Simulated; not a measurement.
# Se4Na6Au2, PBE: a self-consistent calculation at fixed positions

Program: an electronic-structure code (development build), plane waves with its own PAW datasets. The cell is a known structure type with other elements put in, then strained and with its atoms displaced. It was generated, and needn't be a real material.

## Input

Lengths are in Å, energies in eV and positions fractional. Keys for the starting density, mixing and convergence are left out.

```yaml
crystal:
  lattice:
    - [4.00318, 2.320213, 5.789966]
    - [-4.005339, 2.293487, 5.80203]
    - [-0.024226, -4.560822, 5.77506]
  atoms:
    - { symbol: Se, position: [0.140308, 0.157665, 0.125013] }
    - { symbol: Se, position: [0.352156, 0.382068, 0.361896] }
    - { symbol: Se, position: [0.883084, 0.85368, 0.846675] }
    - { symbol: Se, position: [0.630725, 0.6211, 0.644488] }
    - { symbol: Na, position: [0.975716, 0.520308, 0.254374] }
    - { symbol: Na, position: [0.269368, 0.958877, 0.51947] }
    - { symbol: Na, position: [0.520754, 0.244793, 0.982336] }
    - { symbol: Na, position: [0.049439, 0.471909, 0.723833] }
    - { symbol: Na, position: [0.74599, 0.041964, 0.485071] }
    - { symbol: Na, position: [0.46975, 0.747769, 0.025598] }
    - { symbol: Au, position: [0.009853, 0.993728, 0.999885] }
    - { symbol: Au, position: [0.496021, 0.511296, 0.510969] }
kpoints:
  mp_grid: { grid: [3, 3, 3], shift: [0.0, 0.0, 0.5] }
magnetization:
  spin_polarized: false
scf:
  occupations: { method: gaussian, width: 0.0193 }
  lower_state_search: "off"
hamiltonian:
  pseudopotentials: { kind: paw }
  xc: pbe
basis:
  ecutwfc: 420
```

## Result

- Free energy: -57103.5500 eV per cell, -4758.6292 eV per atom (its zero depends on the PAW datasets)
- Energy extrapolated to zero smearing: -57103.5500 eV per cell
- Valence electrons: 156
- k-points at the start of the run: 14
- Spin: not polarised

Electrons near each atom are the smooth valence density's integral over a sphere (radii in Å: Se 1.40, Na 1.40, Au 1.40). The spheres may overlap, only waves up to 11 Å⁻¹ are summed, and the values aren't ionic charges.

| Atom | Electrons |
|---|---|
| Se 1 | 15.10 |
| Se 2 | 15.12 |
| Se 3 | 15.09 |
| Se 4 | 15.35 |
| Na 5 | 8.26 |
| Na 6 | 8.25 |
| Na 7 | 8.25 |
| Na 8 | 8.27 |
| Na 9 | 8.22 |
| Na 10 | 8.24 |
| Au 11 | 17.90 |
| Au 12 | 18.12 |

Long-wave Fourier components of the smooth valence density, as its integral over the cell times exp(-iG·r), in electrons:

| h k l | d, Å | Re | Im |
|---|---|---|---|
| 1 0 0 | 6.444 | -0.01 | -5.70 |
| 0 1 0 | 6.423 | -4.71 | 1.04 |
| 0 0 1 | 6.373 | -1.32 | 2.94 |
| 1 1 1 | 5.789 | -2.58 | 2.69 |
| 0 1 1 | 5.419 | 13.6 | -1.30 |
| 1 1 0 | 5.403 | 15.0 | 0.26 |
| 1 0 1 | 5.386 | 13.0 | -2.18 |
| 1 -1 0 | 4.004 | 58.2 | 2.20 |
| 1 0 -1 | 3.986 | 59.8 | -1.83 |
| 0 1 -1 | 3.963 | 62.4 | -2.59 |
| 1 2 1 | 3.684 | -12.5 | -0.39 |
| 2 1 1 | 3.681 | -11.5 | -3.59 |
| 1 1 2 | 3.660 | -7.71 | -3.28 |
| 1 -1 -1 | 3.402 | 0.67 | -7.74 |

This state isn't known to be the ground state.
